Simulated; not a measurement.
# NiPt, a composed functional: a self-consistent calculation at fixed positions

Program: an electronic-structure code (development build), plane waves with its own PAW datasets. The cell is a known structure type with other elements put in, then strained and with its atoms displaced. It was generated, and needn't be a real material.

## Input

Lengths are in Å, energies in eV and positions fractional. Keys for the starting density, mixing and convergence are left out.

```yaml
crystal:
  lattice:
    - [-0.00407, 2.30344, 2.3098]
    - [2.303252, -0.005893, 2.311624]
    - [2.304062, 2.306074, -0.006704]
  atoms:
    - { symbol: Ni, position: [0.011587, 0.041043, 0.996128] }
    - { symbol: Pt, position: [0.514077, 0.512397, 0.495138] }
kpoints:
  mp_grid: { grid: [7, 7, 7], shift: [0.5, 0.5, 0.5] }
magnetization:
  spin_polarized: false
scf:
  occupations: { method: fermi_dirac }
  lower_state_search: "off"
hamiltonian:
  pseudopotentials: { kind: paw }
  xc: { exchange: r2scan, correlation: pbe }
basis:
  ecutwfc: 500
```

## Result

- Free energy: -18378.0219 eV per cell, -9189.0110 eV per atom (its zero depends on the PAW datasets)
- Energy extrapolated to zero smearing: -18377.9787 eV per cell
- Valence electrons: 36
- k-points at the start of the run: 172
- Spin: not polarised

Electrons near each atom are the smooth valence density's integral over a sphere (radii in Å: Ni 1.38, Pt 1.40). The spheres may overlap, only waves up to 11 Å⁻¹ are summed, and the values aren't ionic charges.

| Atom | Electrons |
|---|---|
| Ni 1 | 18.72 |
| Pt 2 | 17.47 |

Long-wave Fourier components of the smooth valence density, as its integral over the cell times exp(-iG·r), in electrons:

| h k l | d, Å | Re | Im |
|---|---|---|---|
| 0 0 1 | 2.670 | 3.16 | 0.02 |
| 0 1 0 | 2.669 | 2.76 | -2.53 |
| 1 0 0 | 2.666 | 3.17 | -0.08 |
| 1 1 1 | 2.660 | 2.66 | -2.56 |
| 1 1 0 | 2.314 | 19.0 | -5.14 |
| 1 0 1 | 2.308 | 19.7 | -1.03 |
| 0 1 1 | 2.306 | 19.4 | -3.09 |
| 0 1 -1 | 1.637 | 12.5 | -2.87 |
| 1 0 -1 | 1.635 | 12.8 | -1.34 |
| 1 -1 0 | 1.632 | 12.7 | 1.55 |
| 1 2 1 | 1.632 | 11.4 | -5.51 |
| 2 1 1 | 1.631 | 12.1 | -4.13 |
| 1 1 2 | 1.630 | 12.5 | -2.84 |
| 1 1 -1 | 1.397 | 4.09 | -1.94 |

This state isn't known to be the ground state.
